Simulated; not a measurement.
# Fe2Li2As, PBE: a self-consistent calculation at fixed positions

Program: an electronic-structure code (development build), plane waves with its own PAW datasets. The cell is a crystal's, with a point defect. It was generated, and needn't be a real material.

## Input

Lengths are in Å, energies in eV and positions fractional. Keys for the starting density, mixing and convergence are left out.

```yaml
crystal:
  lattice:
    - [3.87951, -0.01987, -0.089901]
    - [-0.01987, 3.899773, -0.000882]
    - [-0.15116, -0.001482, 6.435319]
  atoms:
    - { symbol: Fe, position: [0.977087, 0.059516, 0.971281] }
    - { symbol: Fe, position: [0.52868, 0.51812, 0.986597] }
    - { symbol: Li, position: [0.570199, 0.07981, 0.764214] }
    - { symbol: Li, position: [0.003757, 0.485054, 0.247496] }
    - { symbol: As, position: [0.526078, 0.038704, 0.269737] }
kpoints:
  mp_grid: { grid: [5, 5, 3], shift: [0.5, 0.0, 0.0] }
magnetization:
  spin_polarized: false
scf:
  occupations: { method: gaussian, width: 0.0637 }
  lower_state_search: "off"
hamiltonian:
  pseudopotentials: { kind: paw }
  xc: pbe
basis:
  ecutwfc: 420
```

## Result

- Free energy: -14222.6603 eV per cell, -2844.5321 eV per atom (its zero depends on the PAW datasets)
- Energy extrapolated to zero smearing: -14222.6514 eV per cell
- Valence electrons: 53
- k-points at the start of the run: 38
- Spin: not polarised

Electrons near each atom are the smooth valence density's integral over a sphere (radii in Å: Fe 1.40, Li 1.40, As 1.40). The spheres may overlap, only waves up to 11 Å⁻¹ are summed, and the values aren't ionic charges.

| Atom | Electrons |
|---|---|
| Fe 1 | 15.45 |
| Fe 2 | 15.45 |
| Li 3 | 3.24 |
| Li 4 | 2.94 |
| As 5 | 13.93 |

Long-wave Fourier components of the smooth valence density, as its integral over the cell times exp(-iG·r), in electrons:

| h k l | d, Å | Re | Im |
|---|---|---|---|
| 0 0 1 | 6.430 | 27.9 | -9.56 |
| 0 1 0 | 3.900 | 10.2 | -7.32 |
| 1 0 0 | 3.876 | -11.1 | 6.98 |
| 1 0 -1 | 3.390 | 0.77 | -4.21 |
| 0 1 -1 | 3.336 | -0.94 | 2.86 |
| 0 1 1 | 3.333 | -3.24 | -8.49 |
| 1 0 1 | 3.253 | 1.45 | 11.6 |
| 0 0 2 | 3.215 | 8.80 | 8.99 |
| 1 -1 0 | 2.763 | 7.29 | 4.00 |
| 1 1 0 | 2.735 | 9.42 | -0.53 |
| 1 -1 -1 | 2.569 | 21.2 | -6.80 |
| 1 1 -1 | 2.548 | 17.9 | -16.9 |
| 1 0 -2 | 2.533 | 9.12 | 1.88 |
| 1 -1 1 | 2.509 | 18.4 | 15.4 |

This state isn't known to be the ground state.
